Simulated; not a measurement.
# TlCs2F6Ti, PBE +U: a self-consistent calculation at fixed positions

Program: an electronic-structure code (development build), plane waves with its own PAW datasets. The cell is a known structure type with other elements put in, at an estimated volume. It was generated, and needn't be a real material.

## Input

Lengths are in Å, energies in eV and positions fractional. Keys for the starting density, mixing and convergence are left out.

```yaml
crystal:
  lattice:
    - [0.0, 4.71018582, 4.71018582]
    - [4.71018582, 0.0, 4.71018582]
    - [4.71018582, 4.71018582, 0.0]
  symmetry: { detect: false, time_reversal: true }
  atoms:
    - { symbol: Tl, position: [0.5, 0.5, 0.5] }
    - { symbol: Cs, position: [0.25, 0.25, 0.25] }
    - { symbol: Cs, position: [0.75, 0.75, 0.75] }
    - { symbol: F, position: [0.782, 0.218, 0.218] }
    - { symbol: F, position: [0.218, 0.782, 0.218] }
    - { symbol: F, position: [0.218, 0.782, 0.782] }
    - { symbol: F, position: [0.782, 0.218, 0.782] }
    - { symbol: F, position: [0.218, 0.218, 0.782] }
    - { symbol: F, position: [0.782, 0.782, 0.218] }
    - { symbol: Ti, position: [0.0, 0.0, 0.0], spin: 1.0 }
kpoints:
  mp_grid: { grid: [4, 4, 4], shift: [0.0, 0.0, 0.0] }
magnetization:
  spin_polarized: true
scf:
  occupations: { method: fermi_dirac, width: 0.0383 }
  lower_state_search: standard
hamiltonian:
  pseudopotentials: { kind: paw }
  xc: pbe
  hubbard:
    projectors: all-electron-ortho-atomic
    sites: [{ species: Ti, l: d, u: 2.93, j: 0.7 }]
basis:
  ecutwfc: 420
```

## Result

- Free energy: -30146.0092 eV per cell, -3014.6009 eV per atom (its zero depends on the PAW datasets)
- Energy extrapolated to zero smearing: -30146.0092 eV per cell
- Valence electrons: 85
- k-points at the start of the run: 36
- Spin: collinear
- Total spin moment of the cell: about 1.0 μB

Electrons near each atom are the smooth valence density's integral over a sphere (radii in Å: Tl 1.40, Cs 1.40, F 0.96, Ti 1.40). The spheres may overlap, only waves up to 11 Å⁻¹ are summed, and the values aren't ionic charges. The spin moments are the program's own, from other spheres that don't overlap.

| Atom | Electrons | Spin moment, μB |
|---|---|---|
| Tl 1 | 11.16 | 0.00 |
| Cs 2 | 6.68 | 0.00 |
| Cs 3 | 6.68 | 0.00 |
| F 4 | 6.69 | 0.00 |
| F 5 | 6.69 | 0.01 |
| F 6 | 6.69 | 0.00 |
| F 7 | 6.69 | 0.01 |
| F 8 | 6.69 | 0.00 |
| F 9 | 6.69 | 0.00 |
| Ti 10 | 11.05 | 0.74 |

Eigenvalues of the Hubbard occupation matrices (spin up; spin down):

- Ti 10 3d: 0.09 0.10 0.18 0.19 0.99; 0.06 0.09 0.09 0.17 0.18

Long-wave Fourier components of the smooth valence density, as its integral over the cell times exp(-iG·r), in electrons:

| h k l | d, Å | Re | Im |
|---|---|---|---|
| 0 0 1 | 5.439 | 7.30 | 0.00 |
| 0 1 0 | 5.439 | 7.33 | 0.00 |
| 1 0 0 | 5.439 | 7.30 | 0.00 |
| 1 1 1 | 5.439 | 7.33 | 0.00 |
| 0 1 1 | 4.710 | 21.9 | 0.00 |
| 1 0 1 | 4.710 | 21.8 | 0.00 |
| 1 1 0 | 4.710 | 21.9 | 0.00 |
| 0 1 -1 | 3.331 | 12.8 | 0.00 |
| 1 0 -1 | 3.331 | 12.8 | 0.00 |
| 1 1 2 | 3.331 | 12.8 | 0.00 |
| 1 2 1 | 3.331 | 12.9 | 0.00 |
| 1 -1 0 | 3.331 | 12.8 | 0.00 |
| 2 1 1 | 3.331 | 12.8 | 0.00 |
| 0 1 2 | 2.840 | -1.53 | 0.00 |

This state isn't known to be the ground state.
